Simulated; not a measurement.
# SiTe2Ga4Zr2, a composed functional: a self-consistent calculation at fixed positions

Program: an electronic-structure code (development build), plane waves with its own PAW datasets. The cell is a stack of two films. It was generated, and needn't be a real material.

## Input

Lengths are in Å, energies in eV and positions fractional. Keys for the starting density, mixing and convergence are left out.

```yaml
crystal:
  lattice:
    - [4.210457, 0.01833, 0.020632]
    - [-2.073964, 7.100289, -0.072339]
    - [0.040599, -0.071554, 8.2674]
  atoms:
    - { symbol: Si, position: [0.209337, 0.924081, 0.22701] }
    - { symbol: Te, position: [0.588618, 0.63324, 0.193063] }
    - { symbol: Te, position: [0.890955, 0.230217, 0.261623] }
    - { symbol: Ga, position: [0.886884, 0.691741, 0.855046] }
    - { symbol: Ga, position: [0.081814, 0.031189, 0.635964] }
    - { symbol: Ga, position: [0.710096, 0.326232, 0.635063] }
    - { symbol: Ga, position: [0.364095, 0.697662, 0.624402] }
    - { symbol: Zr, position: [0.205878, 0.407855, 0.839429] }
    - { symbol: Zr, position: [0.51394, 0.992487, 0.847594] }
kpoints:
  mp_grid: { grid: [5, 3, 2], shift: [0.0, 0.0, 0.5] }
magnetization:
  spin_polarized: false
scf:
  occupations: { method: fermi_dirac }
  lower_state_search: "off"
hamiltonian:
  pseudopotentials: { kind: paw }
  xc: { exchange: r2scan, correlation: pbesol }
basis:
  ecutwfc: 500
```

## Result

- Free energy: -38232.7977 eV per cell, -4248.0886 eV per atom (its zero depends on the PAW datasets)
- Energy extrapolated to zero smearing: -38232.6795 eV per cell
- Valence electrons: 112
- k-points at the start of the run: 15
- Spin: not polarised

Electrons near each atom are the smooth valence density's integral over a sphere (radii in Å: Si 1.40, Te 1.40, Ga 1.40, Zr 1.40). The spheres may overlap, only waves up to 11 Å⁻¹ are summed, and the values aren't ionic charges.

| Atom | Electrons |
|---|---|
| Si 1 | 2.76 |
| Te 2 | 13.97 |
| Te 3 | 13.95 |
| Ga 4 | 12.00 |
| Ga 5 | 11.91 |
| Ga 6 | 11.90 |
| Ga 7 | 11.83 |
| Zr 8 | 9.90 |
| Zr 9 | 9.88 |

Long-wave Fourier components of the smooth valence density, as its integral over the cell times exp(-iG·r), in electrons:

| h k l | d, Å | Re | Im |
|---|---|---|---|
| 0 0 1 | 8.266 | -0.93 | 22.7 |
| 0 1 0 | 7.108 | -5.28 | 2.28 |
| 0 1 -1 | 5.437 | 0.06 | 5.19 |
| 0 1 1 | 5.344 | -10.9 | 13.2 |
| 0 0 2 | 4.133 | -34.2 | -13.1 |
| 1 0 0 | 4.047 | 1.56 | 8.72 |
| 1 -1 0 | 4.027 | -0.45 | 8.61 |
| 1 -1 1 | 3.641 | 18.0 | -8.30 |
| 1 0 1 | 3.641 | 11.1 | 5.98 |
| 1 0 -1 | 3.628 | -14.1 | 2.41 |
| 0 1 -2 | 3.600 | 3.22 | 4.19 |
| 1 -1 -1 | 3.600 | -7.16 | 5.64 |
| 0 2 0 | 3.554 | -12.4 | -13.3 |
| 0 1 2 | 3.546 | 2.89 | 5.09 |

This state isn't known to be the ground state.
